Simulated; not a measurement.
# FeN, CAM-B3LYP: a self-consistent calculation at fixed positions

Program: an electronic-structure code (development build), plane waves with its own PAW datasets. The cell is a known structure type with other elements put in, at an estimated volume. It was generated, and needn't be a real material.

## Input

Lengths are in Å, energies in eV and positions fractional. Keys for the starting density, mixing and convergence are left out.

```yaml
crystal:
  lattice:
    - [0.0, 2.070831, 2.070831]
    - [2.070831, 0.0, 2.070831]
    - [2.070831, 2.070831, 0.0]
  atoms:
    - { symbol: Fe, position: [0.0, 0.0, 0.0], spin: 4.0 }
    - { symbol: "N", position: [0.5, 0.5, 0.5] }
kpoints:
  mp_grid: { grid: [7, 7, 7], shift: [0, 0, 0] }
magnetization:
  spin_polarized: true
scf:
  occupations: { method: fermi_dirac }
hamiltonian:
  pseudopotentials: { kind: paw }
  xc: cam_b3lyp
basis:
  ecutwfc: 420
```

## Result

- Free energy: -4871.5353 eV per cell, -2435.7677 eV per atom (its zero depends on the PAW datasets)
- Energy extrapolated to zero smearing: -4871.5351 eV per cell
- Valence electrons: 21
- k-points at the start of the run: 20
- Spin: collinear
- Total spin moment of the cell: about 5.0 μB

Electrons near each atom are the smooth valence density's integral over a sphere (radii in Å: Fe 1.40, N 1.02). The spheres may overlap, only waves up to 11 Å⁻¹ are summed, and the values aren't ionic charges. The spin moments are the program's own, from other spheres that don't overlap.

| Atom | Electrons | Spin moment, μB |
|---|---|---|
| Fe 1 | 15.97 | 3.95 |
| N 2 | 5.13 | 0.69 |

Long-wave Fourier components of the smooth valence density, as its integral over the cell times exp(-iG·r), in electrons:

| h k l | d, Å | Re | Im |
|---|---|---|---|
| 0 0 1 | 2.391 | 6.88 | 0.00 |
| 0 1 0 | 2.391 | 6.88 | 0.00 |
| 1 0 0 | 2.391 | 6.88 | 0.00 |
| 1 1 1 | 2.391 | 6.88 | 0.00 |
| 0 1 1 | 2.071 | 10.9 | 0.00 |
| 1 0 1 | 2.071 | 10.9 | 0.00 |
| 1 1 0 | 2.071 | 10.9 | 0.00 |
| 0 1 -1 | 1.464 | 6.71 | 0.00 |
| 1 0 -1 | 1.464 | 6.70 | 0.00 |
| 1 1 2 | 1.464 | 6.71 | 0.00 |
| 1 2 1 | 1.464 | 6.70 | 0.00 |
| 1 -1 0 | 1.464 | 6.71 | 0.00 |
| 2 1 1 | 1.464 | 6.71 | 0.00 |
| 0 1 2 | 1.249 | 3.84 | 0.00 |

This state isn't known to be the ground state. A hybrid can settle in a wrong state on a partly filled d or f shell, so these values are doubtful.
